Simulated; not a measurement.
# Cu4Ge2O8, LDA: a self-consistent calculation at fixed positions

Program: an electronic-structure code (development build), plane waves with its own PAW datasets. The cell matches entry 1524532 of the Crystallography Open Database, at 1.003 times its volume per atom.

## Input

Lengths are in Å, energies in eV and positions fractional. Keys for the starting density, mixing and convergence are left out.

```yaml
crystal:
  lattice:
    - [0.0, 5.599025, 0.0]
    - [5.599025, 0.0, 0.0]
    - [2.799512, 2.799512, -4.70256]
  atoms:
    - { symbol: Cu, position: [0.875, 0.625, 0.75] }
    - { symbol: Cu, position: [0.375, 0.625, 0.25] }
    - { symbol: Cu, position: [0.375, 0.625, 0.75] }
    - { symbol: Cu, position: [0.375, 0.125, 0.25] }
    - { symbol: Ge, position: [0.0, 0.0, 0.0] }
    - { symbol: Ge, position: [0.75, 0.25, 0.5] }
    - { symbol: O, position: [0.6, 0.359, 0.282] }
    - { symbol: O, position: [0.109, 0.368, 0.782] }
    - { symbol: O, position: [0.118, 0.359, 0.282] }
    - { symbol: O, position: [0.109, 0.85, 0.782] }
    - { symbol: O, position: [0.15, 0.891, 0.218] }
    - { symbol: O, position: [0.641, 0.4, 0.718] }
    - { symbol: O, position: [0.632, 0.891, 0.218] }
    - { symbol: O, position: [0.641, 0.882, 0.718] }
kpoints:
  mp_grid: { grid: [4, 4, 4], shift: [0.0, 0.0, 0.0] }
magnetization:
  spin_polarized: false
scf:
  occupations: { method: gaussian, width: 0.0692 }
  lower_state_search: "off"
hamiltonian:
  pseudopotentials: { kind: paw }
  xc: lda
basis:
  ecutwfc: 420
```

## Result

- Free energy: -39089.5954 eV per cell, -2792.1140 eV per atom (its zero depends on the PAW datasets)
- Energy extrapolated to zero smearing: -39089.5860 eV per cell
- Valence electrons: 152
- k-points at the start of the run: 13
- Spin: not polarised

Electrons near each atom are the smooth valence density's integral over a sphere (radii in Å: Cu 1.40, Ge 1.40, O 0.95). The spheres may overlap, only waves up to 11 Å⁻¹ are summed, and the values aren't ionic charges.

| Atom | Electrons |
|---|---|
| Cu 1 | 19.09 |
| Cu 2 | 19.09 |
| Cu 3 | 19.09 |
| Cu 4 | 19.09 |
| Ge 5 | 14.77 |
| Ge 6 | 14.77 |
| O 7 | 5.71 |
| O 8 | 5.71 |
| O 9 | 5.71 |
| O 10 | 5.71 |
| O 11 | 5.71 |
| O 12 | 5.71 |
| O 13 | 5.71 |
| O 14 | 5.71 |

Long-wave Fourier components of the smooth valence density, as its integral over the cell times exp(-iG·r), in electrons:

| h k l | d, Å | Re | Im |
|---|---|---|---|
| 0 1 0 | 4.811 | -11.5 | 11.5 |
| 0 1 1 | 4.811 | -11.5 | -11.5 |
| 1 0 0 | 4.811 | -11.5 | -11.5 |
| 1 0 1 | 4.811 | -11.5 | 11.5 |
| 1 1 0 | 3.029 | 18.5 | 0.00 |
| 1 1 2 | 3.029 | 18.5 | 0.00 |
| 1 -1 1 | 3.029 | 18.5 | 0.00 |
| 1 -1 -1 | 3.029 | 18.5 | 0.00 |
| 0 2 1 | 2.800 | 18.4 | 0.00 |
| 2 0 1 | 2.800 | 18.4 | 0.00 |
| 0 1 -1 | 2.735 | 32.7 | 32.7 |
| 1 0 -1 | 2.735 | 32.7 | -32.7 |
| 0 1 2 | 2.735 | 32.7 | -32.7 |
| 1 0 2 | 2.735 | 32.7 | 32.7 |

This state isn't known to be the ground state.
